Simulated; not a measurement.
# Os4Nd2, PBE: a self-consistent calculation at fixed positions

Program: an electronic-structure code (development build), plane waves with its own PAW datasets. The cell is a known structure type with other elements put in, then strained and with its atoms displaced. It was generated, and needn't be a real material.

## Input

Lengths are in Å, energies in eV and positions fractional. Keys for the starting density, mixing and convergence are left out.

```yaml
crystal:
  lattice:
    - [-0.003369, 3.760244, 3.768177]
    - [3.77048, -0.002448, 3.767256]
    - [3.768714, 3.757556, -0.000681]
  atoms:
    - { symbol: Os, position: [0.619137, 0.674499, 0.583445] }
    - { symbol: Os, position: [0.05814, 0.665535, 0.676403] }
    - { symbol: Os, position: [0.616875, 0.681808, 0.093361] }
    - { symbol: Os, position: [0.625205, 0.073743, 0.608088] }
    - { symbol: Nd, position: [0.077069, 0.89217, 0.019623] }
    - { symbol: Nd, position: [0.276964, 0.181533, 0.285837] }
kpoints:
  mp_grid: { grid: [4, 4, 4], shift: [0.5, 0.0, 0.5] }
magnetization:
  spin_polarized: false
scf:
  occupations: { method: fermi_dirac }
  lower_state_search: "off"
hamiltonian:
  pseudopotentials: { kind: paw }
  xc: pbe
basis:
  ecutwfc: 420
```

## Result

- Free energy: -60193.7229 eV per cell, -10032.2871 eV per atom (its zero depends on the PAW datasets)
- Energy extrapolated to zero smearing: -60193.3352 eV per cell
- Valence electrons: 92
- k-points at the start of the run: 32
- Spin: not polarised

Electrons near each atom are the smooth valence density's integral over a sphere (radii in Å: Os 1.40, Nd 1.40). The spheres may overlap, only waves up to 11 Å⁻¹ are summed, and the values aren't ionic charges.

| Atom | Electrons |
|---|---|
| Os 1 | 15.50 |
| Os 2 | 15.50 |
| Os 3 | 15.49 |
| Os 4 | 15.64 |
| Nd 5 | 12.02 |
| Nd 6 | 11.95 |

Long-wave Fourier components of the smooth valence density, as the integral over the cell of the density times exp(-iG·r), in electrons:

| h k l | d, Å | Re | Im |
|---|---|---|---|
| 1 0 0 | 4.352 | -8.30 | 6.74 |
| 0 1 0 | 4.350 | 5.57 | 24.2 |
| 0 0 1 | 4.348 | -7.86 | 7.33 |
| 1 1 1 | 4.347 | -5.64 | -7.39 |
| 0 1 1 | 3.771 | -10.6 | 3.39 |
| 1 1 0 | 3.768 | -11.6 | -0.39 |
| 1 0 1 | 3.760 | -0.26 | -1.38 |
| 1 0 -1 | 2.666 | 12.5 | -8.53 |
| 1 2 1 | 2.665 | 9.88 | -3.44 |
| 1 -1 0 | 2.665 | 7.61 | -4.78 |
| 2 1 1 | 2.662 | 9.93 | -2.43 |
| 0 1 -1 | 2.662 | 8.17 | 6.04 |
| 1 1 2 | 2.661 | 9.07 | -3.68 |
| 1 -1 -1 | 2.275 | 7.54 | 9.12 |

This state isn't known to be the ground state. Spin polarisation was switched off, and a magnetic state may lie much lower.
